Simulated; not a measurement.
# Mn4Li4O8, PBE: a self-consistent calculation at fixed positions

Program: an electronic-structure code (development build), plane waves with its own PAW datasets. The cell is a slab in vacuum. It was generated, and needn't be a real material.

## Input

Lengths are in Å, energies in eV and positions fractional. Keys for the starting density, mixing and convergence are left out.

```yaml
crystal:
  lattice:
    - [4.627176, 0.0, 0.0]
    - [0.280003, -5.682585, 0.0]
    - [0.0, 0.0, 21.36218106]
  atoms:
    - { symbol: Mn, position: [0.247833, 0.664715, 0.40255061] }
    - { symbol: Mn, position: [0.2305, 0.625505, 0.52855816] }
    - { symbol: Mn, position: [0.745791, 0.361607, 0.47098766] }
    - { symbol: Mn, position: [0.710332, 0.335863, 0.59790104] }
    - { symbol: Li, position: [0.213129, 0.131346, 0.40149395] }
    - { symbol: Li, position: [0.241358, 0.096895, 0.53245263] }
    - { symbol: Li, position: [0.711867, 0.877956, 0.4601872] }
    - { symbol: Li, position: [0.740119, 0.871853, 0.59358967] }
    - { symbol: O, position: [0.757739, 0.128982, 0.40733396] }
    - { symbol: O, position: [0.751929, 0.125319, 0.53808673] }
    - { symbol: O, position: [0.246016, 0.846487, 0.4730442] }
    - { symbol: O, position: [0.269954, 0.866944, 0.60210056] }
    - { symbol: O, position: [0.726327, 0.607004, 0.39789945] }
    - { symbol: O, position: [0.797125, 0.608937, 0.52850817] }
    - { symbol: O, position: [0.238616, 0.38783, 0.46275894] }
    - { symbol: O, position: [0.263681, 0.376571, 0.59993216] }
kpoints:
  mp_grid: { grid: [4, 3, 1], shift: [0.0, 0.0, 0.0] }
magnetization:
  spin_polarized: false
scf:
  occupations: { method: fermi_dirac, width: 0.1228 }
  lower_state_search: "off"
hamiltonian:
  pseudopotentials: { kind: paw }
  xc: pbe
efield:
  axis: 3
  dipole_correction: true
basis:
  ecutwfc: 420
```

## Result

- Free energy: -20948.0227 eV per cell, -1309.2514 eV per atom (its zero depends on the PAW datasets)
- Energy extrapolated to zero smearing: -20947.4391 eV per cell
- Valence electrons: 120
- k-points at the start of the run: 7
- Spin: not polarised

Electrons near each atom are the smooth valence density's integral over a sphere (radii in Å: Mn 1.40, Li 1.40, O 0.95). The spheres may overlap, only waves up to 11 Å⁻¹ are summed, and the values aren't ionic charges.

| Atom | Electrons |
|---|---|
| Mn 1 | 14.56 |
| Mn 2 | 15.39 |
| Mn 3 | 15.06 |
| Mn 4 | 14.68 |
| Li 5 | 2.93 |
| Li 6 | 3.47 |
| Li 7 | 3.61 |
| Li 8 | 3.20 |
| O 9 | 5.56 |
| O 10 | 5.72 |
| O 11 | 5.78 |
| O 12 | 5.46 |
| O 13 | 5.48 |
| O 14 | 5.65 |
| O 15 | 5.62 |
| O 16 | 5.49 |

Long-wave Fourier components of the smooth valence density, as its integral over the cell times exp(-iG·r), in electrons:

| h k l | d, Å | Re | Im |
|---|---|---|---|
| 0 0 1 | 21.362 | -107 | 0.12 |
| 0 0 2 | 10.681 | 72.8 | -0.01 |
| 0 0 3 | 7.121 | -31.0 | -0.36 |
| 0 1 0 | 5.683 | -26.2 | -0.17 |
| 0 1 1 | 5.492 | 31.7 | 1.04 |
| 0 1 -1 | 5.492 | 15.7 | -0.72 |
| 0 0 4 | 5.340 | -4.02 | 0.84 |
| 0 1 2 | 5.017 | -29.1 | -1.42 |
| 0 1 -2 | 5.017 | -5.38 | 1.29 |
| 1 0 0 | 4.622 | -1.31 | -0.49 |
| 1 0 1 | 4.517 | -1.76 | -1.57 |
| 1 0 -1 | 4.517 | 2.87 | 2.20 |
| 0 1 3 | 4.442 | 18.7 | 0.99 |
| 0 1 -3 | 4.442 | -0.16 | -1.53 |

This state isn't known to be the ground state.
